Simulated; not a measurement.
# La4Co2O8, a composed functional: a self-consistent calculation at fixed positions

Program: an electronic-structure code (development build), plane waves with its own PAW datasets. The cell is strained, with displaced atoms. It was generated, and needn't be a real material.

## Input

Lengths are in Å, energies in eV and positions fractional. Keys for the starting density, mixing and convergence are left out.

```yaml
crystal:
  lattice:
    - [-5.33207, 0.040186, -0.041816]
    - [0.040171, -5.579973, 0.075557]
    - [0.027702, 2.703608, 6.186401]
  atoms:
    - { symbol: La, position: [0.967625, 0.36732, 0.730268] }
    - { symbol: La, position: [0.494552, 0.873634, 0.727488] }
    - { symbol: La, position: [0.489511, 0.163143, 0.29107] }
    - { symbol: La, position: [0.989643, 0.643119, 0.285216] }
    - { symbol: Co, position: [0.990179, 0.019192, 0.986273] }
    - { symbol: Co, position: [0.486701, 0.505941, 0.990863] }
    - { symbol: O, position: [0.742901, 0.779308, 0.029368] }
    - { symbol: O, position: [0.218762, 0.724588, 0.994005] }
    - { symbol: O, position: [0.252692, 0.217547, 0.973246] }
    - { symbol: O, position: [0.733974, 0.267015, 0.0367] }
    - { symbol: O, position: [0.996129, 0.177791, 0.338316] }
    - { symbol: O, position: [0.499973, 0.651493, 0.337411] }
    - { symbol: O, position: [0.453378, 0.353852, 0.680948] }
    - { symbol: O, position: [0.002386, 0.828928, 0.666186] }
kpoints:
  mp_grid: { grid: [4, 4, 3], shift: [0.5, 0.0, 0.5] }
magnetization:
  spin_polarized: false
scf:
  occupations: { method: fermi_dirac, width: 0.0472 }
  lower_state_search: "off"
hamiltonian:
  pseudopotentials: { kind: paw }
  xc: { exchange: { b88: 0.13, rpw86: 0.87 }, correlation: lyp }
basis:
  ecutwfc: 420
```

## Result

- Free energy: -40092.5125 eV per cell, -2863.7509 eV per atom (its zero depends on the PAW datasets)
- Energy extrapolated to zero smearing: -40092.4929 eV per cell
- Valence electrons: 126
- k-points at the start of the run: 24
- Spin: not polarised

Electrons near each atom are the smooth valence density's integral over a sphere (radii in Å: La 1.40, Co 1.39, O 0.95). The spheres may overlap, only waves up to 11 Å⁻¹ are summed, and the values aren't ionic charges.

| Atom | Electrons |
|---|---|
| La 1 | 8.25 |
| La 2 | 8.26 |
| La 3 | 8.23 |
| La 4 | 8.25 |
| Co 5 | 17.66 |
| Co 6 | 17.51 |
| O 7 | 5.75 |
| O 8 | 5.75 |
| O 9 | 5.82 |
| O 10 | 5.79 |
| O 11 | 5.65 |
| O 12 | 5.66 |
| O 13 | 5.69 |
| O 14 | 5.68 |

Long-wave Fourier components of the smooth valence density, as the integral over the cell of the density times exp(-iG·r), in electrons:

| h k l | d, Å | Re | Im |
|---|---|---|---|
| 0 0 1 | 6.222 | 36.3 | 1.76 |
| 1 0 0 | 5.331 | 0.32 | -0.56 |
| 0 1 0 | 5.143 | -1.52 | -1.97 |
| 0 1 -1 | 5.039 | 1.22 | -2.57 |
| 1 0 -1 | 4.079 | -3.81 | -0.27 |
| 1 0 1 | 4.018 | 3.72 | 0.58 |
| 1 -1 0 | 3.738 | 24.5 | 1.88 |
| 1 -1 1 | 3.675 | 21.6 | 4.60 |
| 1 1 0 | 3.666 | 23.5 | 1.63 |
| 1 1 -1 | 3.650 | 23.2 | 0.23 |
| 0 1 1 | 3.373 | 0.67 | -0.06 |
| 0 1 -2 | 3.286 | -0.84 | -0.16 |
| 0 0 2 | 3.111 | 17.4 | 4.29 |
| 1 -1 -1 | 2.878 | 19.7 | 0.76 |

This state isn't known to be the ground state. Spin polarisation was switched off, and a magnetic state may lie much lower.
